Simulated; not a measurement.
# Ca4Au4Pb2, a composed functional: a self-consistent calculation at fixed positions

Program: an electronic-structure code (development build), plane waves with its own PAW datasets. The cell is strained, with displaced atoms. It was generated, and needn't be a real material.

## Input

Lengths are in Å, energies in eV and positions fractional. Keys for the starting density, mixing and convergence are left out.

```yaml
crystal:
  lattice:
    - [8.054964, 0.26764, -0.312233]
    - [0.26764, 7.707978, -0.328199]
    - [-0.148596, -0.156195, 3.855591]
  atoms:
    - { symbol: Ca, position: [0.196955, 0.643913, 0.517403] }
    - { symbol: Ca, position: [0.316384, 0.183741, 0.481023] }
    - { symbol: Ca, position: [0.850833, 0.331291, 0.496397] }
    - { symbol: Ca, position: [0.671074, 0.796419, 0.440435] }
    - { symbol: Au, position: [0.67916, 0.114988, 0.047564] }
    - { symbol: Au, position: [0.878799, 0.655873, 0.952094] }
    - { symbol: Au, position: [0.365219, 0.878429, 0.988979] }
    - { symbol: Au, position: [0.096955, 0.396173, 0.931863] }
    - { symbol: Pb, position: [0.986712, 0.038329, 0.001277] }
    - { symbol: Pb, position: [0.477746, 0.52013, 0.041864] }
kpoints:
  mp_grid: { grid: [3, 3, 5], shift: [0.5, 0.0, 0.0] }
magnetization:
  spin_polarized: false
scf:
  occupations: { method: fermi_dirac }
  lower_state_search: "off"
hamiltonian:
  pseudopotentials: { kind: paw }
  xc:
    exchange: { pbe: { weight: 1.0, kappa: 0.458, mu: 0.2259 } }
    correlation: lda
basis:
  ecutwfc: 420
```

## Result

- Free energy: -84252.7545 eV per cell, -8425.2754 eV per atom (its zero depends on the PAW datasets)
- Energy extrapolated to zero smearing: -84252.6565 eV per cell
- Valence electrons: 144
- k-points at the start of the run: 23
- Spin: not polarised

Electrons near each atom are the smooth valence density's integral over a sphere (radii in Å: Ca 1.40, Au 1.40, Pb 1.40). The spheres may overlap, only waves up to 11 Å⁻¹ are summed, and the values aren't ionic charges.

| Atom | Electrons |
|---|---|
| Ca 1 | 8.62 |
| Ca 2 | 8.49 |
| Ca 3 | 8.72 |
| Ca 4 | 8.63 |
| Au 5 | 17.99 |
| Au 6 | 18.03 |
| Au 7 | 17.93 |
| Au 8 | 18.12 |
| Pb 9 | 12.23 |
| Pb 10 | 12.18 |

Long-wave Fourier components of the smooth valence density, as its integral over the cell times exp(-iG·r), in electrons:

| h k l | d, Å | Re | Im |
|---|---|---|---|
| 1 0 0 | 8.024 | 8.37 | 2.53 |
| 0 1 0 | 7.677 | -1.87 | 2.67 |
| 1 1 0 | 5.731 | -12.9 | -1.67 |
| 1 -1 0 | 5.380 | -16.2 | 14.4 |
| 2 0 0 | 4.012 | -2.35 | 9.88 |
| 0 2 0 | 3.838 | 2.85 | -8.07 |
| 0 0 1 | 3.838 | 45.7 | 1.67 |
| 2 1 0 | 3.652 | -27.6 | 2.61 |
| 1 0 -1 | 3.565 | -1.90 | -7.99 |
| 1 2 0 | 3.551 | 19.6 | -9.01 |
| 0 1 -1 | 3.547 | 7.42 | 11.8 |
| 2 -1 0 | 3.467 | 6.55 | 3.70 |
| 1 -2 0 | 3.381 | -20.4 | -4.98 |
| 1 0 1 | 3.368 | 10.9 | 16.1 |

This state isn't known to be the ground state.
